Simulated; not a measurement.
# Yb4Bi4Au4, PBE: a self-consistent calculation at fixed positions

Program: an electronic-structure code (development build), plane waves with its own PAW datasets. The cell is a crystal's, with a point defect. It was generated, and needn't be a real material.

## Input

Lengths are in Å, energies in eV and positions fractional. Keys for the starting density, mixing and convergence are left out.

```yaml
crystal:
  lattice:
    - [-3.361364, -0.19931, 3.245876]
    - [3.161144, -7.250438, 3.444277]
    - [3.562778, 7.253452, 3.04867]
  atoms:
    - { symbol: Yb, position: [0.042441, 0.111787, 0.393257] }
    - { symbol: Yb, position: [0.069107, 0.607735, 0.844538] }
    - { symbol: Yb, position: [0.465029, 0.126434, 0.867427] }
    - { symbol: Yb, position: [0.493493, 0.597213, 0.373046] }
    - { symbol: Bi, position: [0.984559, 0.25615, 0.781826] }
    - { symbol: Bi, position: [0.010731, 0.71026, 0.225893] }
    - { symbol: Au, position: [0.52543, 0.218582, 0.223215] }
    - { symbol: Bi, position: [0.517817, 0.754723, 0.754209] }
    - { symbol: Au, position: [0.940834, 0.996977, 0.024296] }
    - { symbol: Bi, position: [0.038697, 0.481902, 0.490282] }
    - { symbol: Au, position: [0.481091, 0.016374, 0.514679] }
    - { symbol: Au, position: [0.498008, 0.484369, 0.015717] }
kpoints:
  mp_grid: { grid: [4, 3, 3], shift: [0.0, 0.0, 0.0] }
magnetization:
  spin_polarized: false
scf:
  occupations: { method: fermi_dirac }
  lower_state_search: "off"
hamiltonian:
  pseudopotentials: { kind: paw }
  xc: pbe
basis:
  ecutwfc: 420
```

## Result

- Free energy: -157364.7847 eV per cell, -13113.7321 eV per atom (its zero depends on the PAW datasets)
- Energy extrapolated to zero smearing: -157364.5588 eV per cell
- Valence electrons: 232
- k-points at the start of the run: 19
- Spin: not polarised

Electrons near each atom are the smooth valence density's integral over a sphere (radii in Å: Yb 1.40, Bi 1.40, Au 1.40). The spheres may overlap, only waves up to 11 Å⁻¹ are summed, and the values aren't ionic charges.

| Atom | Electrons |
|---|---|
| Yb 1 | 22.24 |
| Yb 2 | 22.29 |
| Yb 3 | 22.31 |
| Yb 4 | 22.27 |
| Bi 5 | 13.07 |
| Bi 6 | 12.94 |
| Au 7 | 17.82 |
| Bi 8 | 13.05 |
| Au 9 | 17.81 |
| Bi 10 | 13.07 |
| Au 11 | 17.93 |
| Au 12 | 17.87 |

Long-wave Fourier components of the smooth valence density, as the integral over the cell of the density times exp(-iG·r), in electrons:

| h k l | d, Å | Re | Im |
|---|---|---|---|
| 0 1 0 | 7.853 | 1.24 | -12.5 |
| 0 0 1 | 7.842 | 6.40 | -2.41 |
| 0 1 -1 | 7.233 | 0.14 | -2.69 |
| 0 1 1 | 4.671 | -7.99 | -1.06 |
| 1 0 0 | 4.659 | -11.5 | -14.0 |
| 0 2 -1 | 4.288 | -0.72 | 11.5 |
| 0 1 -2 | 4.282 | 6.55 | 0.71 |
| 1 0 -1 | 4.141 | -6.08 | 3.08 |
| 1 1 -1 | 4.070 | 9.91 | 83.2 |
| 1 1 0 | 4.033 | 2.15 | 13.7 |
| 1 -1 0 | 3.981 | -0.71 | 0.15 |
| 0 2 0 | 3.927 | 23.0 | -79.4 |
| 0 0 2 | 3.921 | 4.02 | 61.3 |
| 1 0 1 | 3.882 | 6.46 | 10.7 |

This state isn't known to be the ground state.
